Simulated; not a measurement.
# CdIn2Se4, r2SCAN: a self-consistent calculation at fixed positions

Program: an electronic-structure code (development build), plane waves with its own PAW datasets. The cell is a known structure type with other elements put in, at an estimated volume. It was generated, and needn't be a real material.

## Input

Lengths are in Å, energies in eV and positions fractional. Keys for the starting density, mixing and convergence are left out.

```yaml
crystal:
  lattice:
    - [0.0, 5.910757, 0.0]
    - [5.910757, 0.0, 0.0]
    - [2.955379, 2.955379, -5.906471]
  atoms:
    - { symbol: Cd, position: [0.0, 0.0, 0.0] }
    - { symbol: In, position: [0.5, 0.5, 0.0] }
    - { symbol: In, position: [0.75, 0.25, 0.5] }
    - { symbol: Se, position: [0.37, 0.39, 0.74] }
    - { symbol: Se, position: [0.61, 0.11, 0.26] }
    - { symbol: Se, position: [0.89, 0.87, 0.74] }
    - { symbol: Se, position: [0.13, 0.63, 0.26] }
kpoints:
  mp_grid: { grid: [4, 4, 3], shift: [0.0, 0.0, 0.0] }
magnetization:
  spin_polarized: false
scf:
  occupations: { method: methfessel_paxton, width: 0.0807 }
  lower_state_search: "off"
hamiltonian:
  pseudopotentials: { kind: paw }
  xc: r2scan
basis:
  ecutwfc: 500
```

## Result

- Free energy: -41409.3993 eV per cell, -5915.6285 eV per atom (its zero depends on the PAW datasets)
- Energy extrapolated to zero smearing: -41409.3993 eV per cell
- Valence electrons: 110
- k-points at the start of the run: 26
- Spin: not polarised

Electrons near each atom are the smooth valence density's integral over a sphere (radii in Å: Cd 1.40, In 1.40, Se 1.40). The spheres may overlap, only waves up to 11 Å⁻¹ are summed, and the values aren't ionic charges.

| Atom | Electrons |
|---|---|
| Cd 1 | 18.84 |
| In 2 | 11.50 |
| In 3 | 11.51 |
| Se 4 | 15.11 |
| Se 5 | 15.11 |
| Se 6 | 15.11 |
| Se 7 | 15.11 |

Long-wave Fourier components of the smooth valence density, as the integral over the cell of the density times exp(-iG·r), in electrons:

| h k l | d, Å | Re | Im |
|---|---|---|---|
| 0 0 1 | 5.907 | 14.1 | 0.00 |
| 0 1 0 | 5.286 | 6.75 | -7.86 |
| 0 1 1 | 5.286 | 6.75 | 7.86 |
| 1 0 0 | 5.286 | 6.75 | 7.86 |
| 1 0 1 | 5.286 | 6.75 | -7.86 |
| 1 -1 0 | 4.179 | 15.6 | 0.00 |
| 1 1 1 | 4.179 | 15.6 | 0.00 |
| 1 -1 1 | 3.412 | 31.2 | 46.9 |
| 1 -1 -1 | 3.412 | 31.2 | -46.9 |
| 1 1 0 | 3.412 | 31.2 | 46.9 |
| 1 1 2 | 3.412 | 31.2 | -46.9 |
| 0 1 2 | 3.277 | 6.18 | -9.75 |
| 0 1 -1 | 3.277 | 6.18 | 9.75 |
| 1 0 2 | 3.277 | 6.18 | 9.75 |

This state isn't known to be the ground state.
